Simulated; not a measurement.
# SrVO3, r2SCAN +U: a self-consistent calculation at fixed positions

Program: an electronic-structure code (development build), plane waves with its own PAW datasets. The cell is strained, with displaced atoms. It was generated, and needn't be a real material.

## Input

Lengths are in Å, energies in eV and positions fractional. Keys for the starting density, mixing and convergence are left out.

```yaml
crystal:
  lattice:
    - [3.733338, 0.000536, 0.004508]
    - [0.000536, 3.745543, 0.018089]
    - [0.004508, 0.018089, 3.733321]
  atoms:
    - { symbol: Sr, position: [0.506532, 0.502297, 0.523212] }
    - { symbol: V, position: [0.001311, 0.001852, 0.005421] }
    - { symbol: O, position: [0.491781, 0.011263, 0.001063] }
    - { symbol: O, position: [0.983471, 0.504382, 0.008451] }
    - { symbol: O, position: [0.987953, 0.996766, 0.501403] }
kpoints:
  mp_grid: { grid: [5, 5, 5], shift: [0.5, 0.0, 0.0] }
magnetization:
  spin_polarized: true
scf:
  occupations: { method: fermi_dirac }
hamiltonian:
  pseudopotentials: { kind: paw }
  xc: r2scan
  hubbard: { projectors: atomic, sites: [{ species: V, l: d, u_eff: 1.29 }] }
basis:
  ecutwfc: 500
```

## Result

- Free energy: -8183.5535 eV per cell, -1636.7107 eV per atom (its zero depends on the PAW datasets)
- Energy extrapolated to zero smearing: -8183.5351 eV per cell
- Valence electrons: 41
- k-points at the start of the run: 63
- Spin: collinear
- Total spin moment of the cell: about -1.0 μB

Electrons near each atom are the smooth valence density's integral over a sphere (radii in Å: Sr 1.40, V 1.40, O 0.95). The spheres may overlap, only waves up to 11 Å⁻¹ are summed, and the values aren't ionic charges. The spin moments are the program's own, from other spheres that don't overlap.

| Atom | Electrons | Spin moment, μB |
|---|---|---|
| Sr 1 | 8.17 | 0.00 |
| V 2 | 14.09 | -0.81 |
| O 3 | 5.85 | 0.04 |
| O 4 | 5.85 | 0.03 |
| O 5 | 5.85 | 0.04 |

Eigenvalues of the Hubbard occupation matrices (spin up; spin down):

- V 2 3d: 0.27 0.28 0.28 0.48 0.48; 0.50 0.51 0.59 0.62 0.64

Long-wave Fourier components of the smooth valence density, as its integral over the cell times exp(-iG·r), in electrons:

| h k l | d, Å | Re | Im |
|---|---|---|---|
| 0 1 0 | 3.745 | 8.56 | -0.14 |
| 1 0 0 | 3.733 | 8.55 | 0.81 |
| 0 0 1 | 3.733 | 8.62 | 0.28 |
| 0 1 1 | 2.657 | 7.20 | -1.01 |
| 1 1 0 | 2.644 | 7.21 | -0.21 |
| 1 -1 0 | 2.644 | 7.28 | -0.91 |
| 1 0 1 | 2.643 | 7.15 | -1.31 |
| 1 0 -1 | 2.637 | 7.14 | 0.65 |
| 0 1 -1 | 2.631 | 7.13 | 0.19 |
| 1 1 1 | 2.167 | -6.76 | -0.08 |
| 1 -1 -1 | 2.163 | -6.69 | -1.39 |
| 1 -1 1 | 2.152 | -6.67 | -0.55 |
| 1 1 -1 | 2.149 | -6.67 | -0.91 |
| 0 2 0 | 1.873 | 15.4 | -0.61 |

This state isn't known to be the ground state.
